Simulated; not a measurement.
# O7Mg2P2, PBE: a self-consistent calculation at fixed positions

Program: an electronic-structure code (development build), plane waves with its own PAW datasets. The cell is strained, with displaced atoms. It was generated, and needn't be a real material.

## Input

Lengths are in Å, energies in eV and positions fractional. Keys for the starting density, mixing and convergence are left out.

```yaml
crystal:
  lattice:
    - [3.249466, 4.140611, 0.003618]
    - [3.266325, -4.153825, 0.013614]
    - [1.089925, 0.003047, -4.374146]
  atoms:
    - { symbol: O, position: [0.019613, 0.986221, 0.998549] }
    - { symbol: O, position: [0.428405, 0.068838, 0.2946] }
    - { symbol: O, position: [0.91833, 0.617672, 0.730728] }
    - { symbol: O, position: [0.621525, 0.927478, 0.736897] }
    - { symbol: O, position: [0.061789, 0.383511, 0.317031] }
    - { symbol: Mg, position: [0.318931, 0.687442, 0.491027] }
    - { symbol: Mg, position: [0.700186, 0.29864, 0.508244] }
    - { symbol: P, position: [0.236099, 0.198055, 0.102342] }
    - { symbol: P, position: [0.788571, 0.774031, 0.878531] }
    - { symbol: O, position: [0.403461, 0.383681, 0.735466] }
    - { symbol: O, position: [0.580007, 0.598562, 0.221338] }
kpoints:
  mp_grid: { grid: [4, 4, 4], shift: [0.5, 0.0, 0.0] }
magnetization:
  spin_polarized: false
scf:
  occupations: { method: fermi_dirac }
  lower_state_search: "off"
hamiltonian:
  pseudopotentials: { kind: paw }
  xc: pbe
basis:
  ecutwfc: 420
```

## Result

- Free energy: -9337.4380 eV per cell, -848.8580 eV per atom (its zero depends on the PAW datasets)
- Energy extrapolated to zero smearing: -9337.4380 eV per cell
- Valence electrons: 72
- k-points at the start of the run: 32
- Spin: not polarised

Electrons near each atom are the smooth valence density's integral over a sphere (radii in Å: O 0.95, Mg 1.40, P 1.39). The spheres may overlap, only waves up to 11 Å⁻¹ are summed, and the values aren't ionic charges.

| Atom | Electrons |
|---|---|
| O 1 | 6.00 |
| O 2 | 5.83 |
| O 3 | 6.11 |
| O 4 | 5.99 |
| O 5 | 5.73 |
| Mg 6 | 9.80 |
| Mg 7 | 9.96 |
| P 8 | 7.19 |
| P 9 | 9.64 |
| O 10 | 5.77 |
| O 11 | 5.80 |

Long-wave Fourier components of the smooth valence density, as its integral over the cell times exp(-iG·r), in electrons:

| h k l | d, Å | Re | Im |
|---|---|---|---|
| 0 1 0 | 5.041 | -5.81 | -0.01 |
| 1 0 0 | 5.019 | -8.23 | 1.21 |
| 0 0 1 | 4.377 | -11.1 | 0.90 |
| 1 -1 0 | 4.147 | -0.40 | -0.02 |
| 0 1 1 | 3.666 | 4.57 | 2.93 |
| 1 0 1 | 3.664 | 1.74 | 1.76 |
| 1 1 0 | 3.163 | 0.97 | 0.68 |
| 0 1 -1 | 3.033 | 15.0 | 2.49 |
| 1 0 -1 | 3.025 | 15.5 | -0.88 |
| 1 -1 1 | 3.014 | 21.3 | -0.91 |
| 1 -1 -1 | 3.007 | 17.5 | -4.71 |
| 1 1 1 | 2.916 | -20.3 | -2.24 |
| 1 -2 0 | 2.538 | 6.88 | -2.75 |
| 2 -1 0 | 2.529 | 8.09 | -3.32 |

This state isn't known to be the ground state.
